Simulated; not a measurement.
# K2PtS2, r2SCAN: a self-consistent calculation at fixed positions

Program: an electronic-structure code (development build), plane waves with its own PAW datasets. The cell is a known structure type with other elements put in, at an estimated volume, with no exact symmetry. It was generated, and needn't be a real material.

## Input

Lengths are in Å, energies in eV and positions fractional. Keys for the starting density, mixing and convergence are left out.

```yaml
crystal:
  lattice:
    - [-0.04970146, 0.00352344, 3.65638201]
    - [4.7154921, -3.53674103, 1.75985422]
    - [4.75126471, 3.51830617, -1.88957769]
  atoms:
    - { symbol: K, position: [0.537791, 0.667652, 0.71969] }
    - { symbol: K, position: [0.549305, 0.340585, 0.312714] }
    - { symbol: Pt, position: [0.047758, 0.984739, 0.005826] }
    - { symbol: S, position: [0.697251, 0.819992, 0.238362] }
    - { symbol: S, position: [0.364501, 0.209414, 0.805791] }
kpoints:
  mp_grid: { grid: [6, 3, 3], shift: [0.0, 0.0, 0.5] }
magnetization:
  spin_polarized: false
scf:
  occupations: { method: fermi_dirac }
  lower_state_search: "off"
hamiltonian:
  pseudopotentials: { kind: paw }
  xc: r2scan
basis:
  ecutwfc: 500
```

## Result

- Free energy: -17438.4305 eV per cell, -3487.6861 eV per atom (its zero depends on the PAW datasets)
- Energy extrapolated to zero smearing: -17438.4304 eV per cell
- Valence electrons: 48
- k-points at the start of the run: 28
- Spin: not polarised

Electrons near each atom are the smooth valence density's integral over a sphere (radii in Å: K 1.40, Pt 1.40, S 1.32). The spheres may overlap, only waves up to 11 Å⁻¹ are summed, and the values aren't ionic charges.

| Atom | Electrons |
|---|---|
| K 1 | 7.85 |
| K 2 | 7.85 |
| Pt 3 | 17.28 |
| S 4 | 5.57 |
| S 5 | 5.49 |

Long-wave Fourier components of the smooth valence density, as the integral over the cell of the density times exp(-iG·r), in electrons:

| h k l | d, Å | Re | Im |
|---|---|---|---|
| 0 1 0 | 5.669 | 11.1 | 1.38 |
| 0 0 1 | 5.648 | 13.2 | -0.41 |
| 0 1 1 | 4.732 | 13.9 | 0.06 |
| 0 1 -1 | 3.529 | 17.6 | 2.22 |
| 1 0 -1 | 3.442 | 8.27 | -3.37 |
| 1 1 0 | 3.379 | 11.5 | -2.40 |
| 1 0 0 | 3.248 | -2.13 | 0.03 |
| 1 1 -1 | 3.244 | 1.31 | 0.11 |
| 0 2 1 | 2.884 | 21.5 | -0.55 |
| 0 1 2 | 2.876 | 19.1 | -1.93 |
| 0 2 0 | 2.834 | 2.03 | 2.83 |
| 0 0 2 | 2.824 | -1.69 | 2.04 |
| 1 -1 -1 | 2.711 | 12.9 | -4.52 |
| 1 0 -2 | 2.704 | 17.9 | -2.74 |

This state isn't known to be the ground state.
